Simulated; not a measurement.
# Zr6Ga4, a composed functional: a self-consistent calculation at fixed positions

Program: an electronic-structure code (development build), plane waves with its own PAW datasets. The cell matches entry 1522710 of the Crystallography Open Database, at 0.995 times its volume per atom.

## Input

Lengths are in Å, energies in eV and positions fractional. Keys for the starting density, mixing and convergence are left out.

```yaml
crystal:
  lattice:
    - [7.33751834, 0.0, 0.0]
    - [0.0, 7.33751834, 0.0]
    - [0.0, 0.0, 3.68623183]
  atoms:
    - { symbol: Zr, position: [0.0, 0.0, 0.0] }
    - { symbol: Zr, position: [0.5, 0.5, 0.0] }
    - { symbol: Zr, position: [0.18, 0.68, 0.5] }
    - { symbol: Zr, position: [0.32, 0.18, 0.5] }
    - { symbol: Zr, position: [0.82, 0.32, 0.5] }
    - { symbol: Zr, position: [0.68, 0.82, 0.5] }
    - { symbol: Ga, position: [0.38, 0.88, 0.0] }
    - { symbol: Ga, position: [0.12, 0.38, 0.0] }
    - { symbol: Ga, position: [0.62, 0.12, 0.0] }
    - { symbol: Ga, position: [0.88, 0.62, 0.0] }
kpoints:
  mp_grid: { grid: [3, 3, 5], shift: [0.0, 0.0, 0.0] }
magnetization:
  spin_polarized: false
scf:
  occupations: { method: fermi_dirac }
  lower_state_search: "off"
hamiltonian:
  pseudopotentials: { kind: paw }
  xc: { exchange: rpbe, correlation: lyp }
basis:
  ecutwfc: 420
```

## Result

- Free energy: -40293.5701 eV per cell, -4029.3570 eV per atom (its zero depends on the PAW datasets)
- Energy extrapolated to zero smearing: -40293.3892 eV per cell
- Valence electrons: 124
- k-points at the start of the run: 9
- Spin: not polarised

Electrons near each atom are the smooth valence density's integral over a sphere (radii in Å: Zr 1.40, Ga 1.40). The spheres may overlap, only waves up to 11 Å⁻¹ are summed, and the values aren't ionic charges.

| Atom | Electrons |
|---|---|
| Zr 1 | 9.99 |
| Zr 2 | 9.99 |
| Zr 3 | 10.01 |
| Zr 4 | 10.01 |
| Zr 5 | 10.01 |
| Zr 6 | 10.01 |
| Ga 7 | 12.47 |
| Ga 8 | 12.47 |
| Ga 9 | 12.47 |
| Ga 10 | 12.47 |

Long-wave Fourier components of the smooth valence density, as its integral over the cell times exp(-iG·r), in electrons:

| h k l | d, Å | Re | Im |
|---|---|---|---|
| 1 1 0 | 5.188 | -12.4 | 0.00 |
| 1 -1 0 | 5.188 | -12.4 | 0.00 |
| 0 0 1 | 3.686 | 25.9 | 0.00 |
| 0 2 0 | 3.669 | -1.56 | 0.00 |
| 2 0 0 | 3.669 | -1.56 | 0.00 |
| 1 2 0 | 3.281 | 8.02 | 0.00 |
| 1 -2 0 | 3.281 | -8.02 | 0.00 |
| 2 1 0 | 3.281 | -8.02 | 0.00 |
| 2 -1 0 | 3.281 | 8.02 | 0.00 |
| 1 1 1 | 3.005 | -3.27 | 0.00 |
| 1 1 -1 | 3.005 | -3.27 | 0.00 |
| 1 -1 1 | 3.005 | -3.27 | 0.00 |
| 1 -1 -1 | 3.005 | -3.27 | 0.00 |
| 0 2 1 | 2.600 | 24.3 | 0.00 |

This state isn't known to be the ground state.
